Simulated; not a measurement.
# Rh4Mn4, LDA: a self-consistent calculation at fixed positions

Program: an electronic-structure code (development build), plane waves with its own PAW datasets. The cell is strained, with displaced atoms. It was generated, and needn't be a real material.

## Input

Lengths are in Å, energies in eV and positions fractional. Keys for the starting density, mixing and convergence are left out.

```yaml
crystal:
  lattice:
    - [3.072673, 3.065198, -3.04037]
    - [-3.08668, 3.081393, 3.042557]
    - [3.086412, -0.00591, 3.048199]
  atoms:
    - { symbol: Rh, position: [0.217324, 0.241753, 0.496913] }
    - { symbol: Rh, position: [0.734681, 0.682, 0.455621] }
    - { symbol: Rh, position: [0.545148, 0.997765, 0.952389] }
    - { symbol: Rh, position: [0.005727, 0.480491, 0.033637] }
    - { symbol: Mn, position: [0.000138, 0.986332, 0.044392] }
    - { symbol: Mn, position: [0.512233, 0.472989, 0.003583] }
    - { symbol: Mn, position: [0.73314, 0.193804, 0.535228] }
    - { symbol: Mn, position: [0.26738, 0.770756, 0.497945] }
kpoints:
  mp_grid: { grid: [4, 4, 4], shift: [0.0, 0.5, 0.0] }
magnetization:
  spin_polarized: false
scf:
  occupations: { method: gaussian, width: 0.1361 }
  lower_state_search: "off"
hamiltonian:
  pseudopotentials: { kind: paw }
  xc: lda
basis:
  ecutwfc: 420
```

## Result

- Free energy: -40474.4559 eV per cell, -5059.3070 eV per atom (its zero depends on the PAW datasets)
- Energy extrapolated to zero smearing: -40474.3603 eV per cell
- Valence electrons: 128
- k-points at the start of the run: 32
- Spin: not polarised

Electrons near each atom are the smooth valence density's integral over a sphere (radii in Å: Rh 1.40, Mn 1.40). The spheres may overlap, only waves up to 11 Å⁻¹ are summed, and the values aren't ionic charges.

| Atom | Electrons |
|---|---|
| Rh 1 | 16.26 |
| Rh 2 | 16.30 |
| Rh 3 | 16.44 |
| Rh 4 | 16.22 |
| Mn 5 | 14.60 |
| Mn 6 | 14.59 |
| Mn 7 | 14.86 |
| Mn 8 | 14.47 |

Long-wave Fourier components of the smooth valence density, as its integral over the cell times exp(-iG·r), in electrons:

| h k l | d, Å | Re | Im |
|---|---|---|---|
| 0 1 0 | 5.020 | 1.24 | -3.19 |
| 1 0 0 | 5.003 | -0.63 | 4.68 |
| 0 0 1 | 4.338 | -0.57 | -3.97 |
| 1 -1 0 | 4.328 | -0.17 | 2.41 |
| 0 1 -1 | 3.298 | -6.59 | -6.72 |
| 1 0 1 | 3.285 | 0.72 | -4.40 |
| 1 0 -1 | 3.269 | 1.98 | 12.4 |
| 0 1 1 | 3.267 | 3.25 | 3.53 |
| 1 -1 1 | 3.083 | -2.73 | -8.45 |
| 1 1 0 | 3.073 | -0.60 | -2.23 |
| 1 -1 -1 | 3.045 | 2.20 | 9.82 |
| 1 -2 0 | 2.616 | -13.4 | 6.55 |
| 2 -1 0 | 2.608 | 4.04 | -0.75 |
| 1 1 -1 | 2.511 | 2.96 | 7.36 |

This state isn't known to be the ground state.
